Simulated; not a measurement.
# In8YbHoNi2, PBE +U: a self-consistent calculation at fixed positions

Program: an electronic-structure code (development build), plane waves with its own PAW datasets. The cell is a crystal's, with a point defect. It was generated, and needn't be a real material.

## Input

Lengths are in Å, energies in eV and positions fractional. Keys for the starting density, mixing and convergence are left out.

```yaml
crystal:
  lattice:
    - [4.497132, -0.007409, 0.009477]
    - [2.262552, -8.340229, -0.022644]
    - [-0.015683, -0.024002, -7.39294]
  atoms:
    - { symbol: In, position: [0.557296, 0.007743, 0.001097] }
    - { symbol: In, position: [0.474928, 0.000776, 0.5092] }
    - { symbol: In, position: [0.94032, 0.132062, 0.76504] }
    - { symbol: In, position: [0.082261, 0.873543, 0.256831] }
    - { symbol: Yb, position: [0.09647, 0.754559, 0.733093] }
    - { symbol: Ho, position: [0.849066, 0.279281, 0.234466] }
    - { symbol: In, position: [0.315335, 0.37749, 0.944253] }
    - { symbol: In, position: [0.693474, 0.620483, 0.455254] }
    - { symbol: In, position: [0.655856, 0.63412, 0.034619] }
    - { symbol: In, position: [0.285873, 0.384271, 0.575636] }
    - { symbol: Ni, position: [0.753136, 0.441196, 0.743281] }
    - { symbol: Ni, position: [0.235131, 0.534368, 0.265941] }
kpoints:
  mp_grid: { grid: [4, 2, 3], shift: [0.0, 0.0, 0.0] }
magnetization:
  spin_polarized: false
scf:
  occupations: { method: fermi_dirac }
hamiltonian:
  pseudopotentials: { kind: paw }
  xc: pbe
  hubbard:
    projectors: all-electron-ortho-atomic
    sites: [{ species: In, l: d, u_eff: 9.08 }]
basis:
  ecutwfc: 420
```

## Result

- Free energy: -81576.7689 eV per cell, -6798.0641 eV per atom (its zero depends on the PAW datasets)
- Energy extrapolated to zero smearing: -81576.3217 eV per cell
- Valence electrons: 185
- k-points at the start of the run: 14
- Spin: not polarised

Electrons near each atom are the smooth valence density's integral over a sphere (radii in Å: In 1.40, Yb 1.40, Ho 1.40, Ni 1.38). The spheres may overlap, only waves up to 11 Å⁻¹ are summed, and the values aren't ionic charges.

| Atom | Electrons |
|---|---|
| In 1 | 11.47 |
| In 2 | 11.43 |
| In 3 | 11.55 |
| In 4 | 11.43 |
| Yb 5 | 21.99 |
| Ho 6 | 18.90 |
| In 7 | 11.60 |
| In 8 | 11.57 |
| In 9 | 11.49 |
| In 10 | 11.66 |
| Ni 11 | 17.69 |
| Ni 12 | 17.52 |

Eigenvalues of the Hubbard occupation matrices (for one spin):

- In 1 4d: 1.00 1.00 1.00 1.00 1.00
- In 2 4d: 1.00 1.00 1.00 1.00 1.00
- In 3 4d: 1.00 1.00 1.00 1.00 1.00
- In 4 4d: 1.00 1.00 1.00 1.00 1.00
- In 7 4d: 1.00 1.00 1.00 1.00 1.00
- In 8 4d: 1.00 1.00 1.00 1.00 1.00
- In 9 4d: 1.00 1.00 1.00 1.00 1.00
- In 10 4d: 1.00 1.00 1.00 1.00 1.00

Long-wave Fourier components of the smooth valence density, as its integral over the cell times exp(-iG·r), in electrons:

| h k l | d, Å | Re | Im |
|---|---|---|---|
| 0 1 0 | 8.336 | -29.8 | 0.71 |
| 0 0 1 | 7.393 | -1.54 | 7.17 |
| 0 1 1 | 5.549 | -0.97 | -3.38 |
| 0 1 -1 | 5.513 | 6.30 | -7.72 |
| 1 1 0 | 4.346 | 15.4 | 4.63 |
| 1 0 0 | 4.338 | 11.3 | 1.87 |
| 0 2 0 | 4.168 | 10.1 | 9.97 |
| 1 0 -1 | 3.751 | 0.33 | 2.65 |
| 1 1 -1 | 3.750 | 3.66 | 0.35 |
| 1 1 1 | 3.742 | 1.47 | 2.10 |
| 1 0 1 | 3.732 | -7.22 | 12.3 |
| 0 0 2 | 3.696 | -34.8 | -4.41 |
| 0 2 1 | 3.641 | -9.00 | -6.79 |
| 0 2 -1 | 3.621 | 2.04 | 4.92 |

This state isn't known to be the ground state.
